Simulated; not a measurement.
# CCr, PBE: a self-consistent calculation at fixed positions

Program: an electronic-structure code (development build), plane waves with its own PAW datasets. The cell is a known structure type with other elements put in, then strained and with its atoms displaced. It was generated, and needn't be a real material.

## Input

Lengths are in Å, energies in eV and positions fractional. Keys for the starting density, mixing and convergence are left out.

```yaml
crystal:
  lattice:
    - [-0.02138, 2.055524, 2.044391]
    - [2.00494, 0.041363, 1.981648]
    - [2.022327, 2.010168, 0.023976]
  atoms:
    - { symbol: C, position: [0.965797, 0.97767, 0.041354] }
    - { symbol: Cr, position: [0.497423, 0.476619, 0.512974] }
kpoints:
  mp_grid: { grid: [7, 8, 8], shift: [0.5, 0.0, 0.5] }
magnetization:
  spin_polarized: false
scf:
  occupations: { method: gaussian, width: 0.0554 }
  lower_state_search: "off"
hamiltonian:
  pseudopotentials: { kind: paw }
  xc: pbe
basis:
  ecutwfc: 420
```

## Result

- Free energy: -3628.2862 eV per cell, -1814.1431 eV per atom (its zero depends on the PAW datasets)
- Energy extrapolated to zero smearing: -3628.2848 eV per cell
- Valence electrons: 18
- k-points at the start of the run: 224
- Spin: not polarised

Electrons near each atom are the smooth valence density's integral over a sphere (radii in Å: C 1.06, Cr 1.40). The spheres may overlap, only waves up to 11 Å⁻¹ are summed, and the values aren't ionic charges.

| Atom | Electrons |
|---|---|
| C 1 | 4.12 |
| Cr 2 | 14.67 |

Long-wave Fourier components of the smooth valence density, as its integral over the cell times exp(-iG·r), in electrons:

| h k l | d, Å | Re | Im |
|---|---|---|---|
| 1 0 0 | 2.374 | -6.11 | 0.27 |
| 1 1 1 | 2.340 | -6.00 | -0.46 |
| 0 0 1 | 2.303 | -5.98 | 0.17 |
| 0 1 0 | 2.276 | -5.83 | -0.87 |
| 0 1 1 | 2.024 | 7.89 | 0.28 |
| 1 0 1 | 2.011 | 7.82 | -0.49 |
| 1 1 0 | 1.999 | 7.61 | 1.49 |
| 2 1 1 | 1.449 | 4.51 | 0.54 |
| 1 0 -1 | 1.436 | 4.41 | 0.59 |
| 1 -1 0 | 1.427 | 4.39 | -0.49 |
| 1 1 2 | 1.425 | 4.41 | -0.07 |
| 1 2 1 | 1.409 | 4.19 | 0.98 |
| 0 1 -1 | 1.388 | 4.05 | 1.01 |
| 1 -1 -1 | 1.230 | -2.87 | 0.19 |

This state isn't known to be the ground state.
